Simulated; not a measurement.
# Al3Zr, HSE06: a self-consistent calculation at fixed positions

Program: an electronic-structure code (development build), plane waves with its own PAW datasets. The cell is a known structure type with other elements put in, at an estimated volume. It was generated, and needn't be a real material.

## Input

Lengths are in Å, energies in eV and positions fractional. Keys for the starting density, mixing and convergence are left out.

```yaml
crystal:
  lattice:
    - [3.860246, 0.0, 0.0]
    - [0.0, 3.860246, 0.0]
    - [0.0, 0.0, 3.860246]
  atoms:
    - { symbol: Al, position: [0.0, 0.5, 0.5] }
    - { symbol: Al, position: [0.5, 0.0, 0.5] }
    - { symbol: Al, position: [0.5, 0.5, 0.0] }
    - { symbol: Zr, position: [0.0, 0.0, 0.0] }
kpoints:
  mp_grid: { grid: [3, 3, 3], shift: [0, 0, 0] }
magnetization:
  spin_polarized: false
scf:
  occupations: { method: methfessel_paxton, width: 0.0532 }
hamiltonian:
  pseudopotentials: { kind: paw }
  xc: hse06
basis:
  ecutwfc: 420
```

## Result

The hybrid ran on the mesh above. Its free energy and density were then corrected to a 5×5×5 mesh, by adding the change that a PBE run showed between the two meshes.

- Free energy: -5800.8749 eV per cell, -1450.2187 eV per atom (its zero depends on the PAW datasets)
- Valence electrons: 21
- k-points at the start of the run: 4
- Spin: not polarised

Electrons near each atom are the smooth valence density's integral over a sphere (radii in Å: Al 1.40, Zr 1.40). The spheres may overlap, only waves up to 11 Å⁻¹ are summed, and the values aren't ionic charges.

| Atom | Electrons |
|---|---|
| Al 1 | 2.60 |
| Al 2 | 2.60 |
| Al 3 | 2.60 |
| Zr 4 | 10.56 |

Long-wave Fourier components of the smooth valence density, as its integral over the cell times exp(-iG·r), in electrons:

| h k l | d, Å | Re | Im |
|---|---|---|---|
| 0 0 1 | 3.860 | 6.56 | 0.00 |
| 0 1 0 | 3.860 | 6.56 | 0.00 |
| 1 0 0 | 3.860 | 6.56 | 0.00 |
| 0 1 1 | 2.730 | 4.91 | 0.00 |
| 0 1 -1 | 2.730 | 4.91 | 0.00 |
| 1 0 1 | 2.730 | 4.91 | 0.00 |
| 1 0 -1 | 2.730 | 4.91 | 0.00 |
| 1 1 0 | 2.730 | 4.91 | 0.00 |
| 1 -1 0 | 2.730 | 4.91 | 0.00 |
| 1 1 1 | 2.229 | 3.72 | 0.00 |
| 1 1 -1 | 2.229 | 3.72 | 0.00 |
| 1 -1 1 | 2.229 | 3.72 | 0.00 |
| 1 -1 -1 | 2.229 | 3.72 | 0.00 |
| 0 0 2 | 1.930 | 2.35 | 0.00 |

A later search on this cell and these settings reached a state 2.3 meV per atom lower, so the state above isn't the ground state.
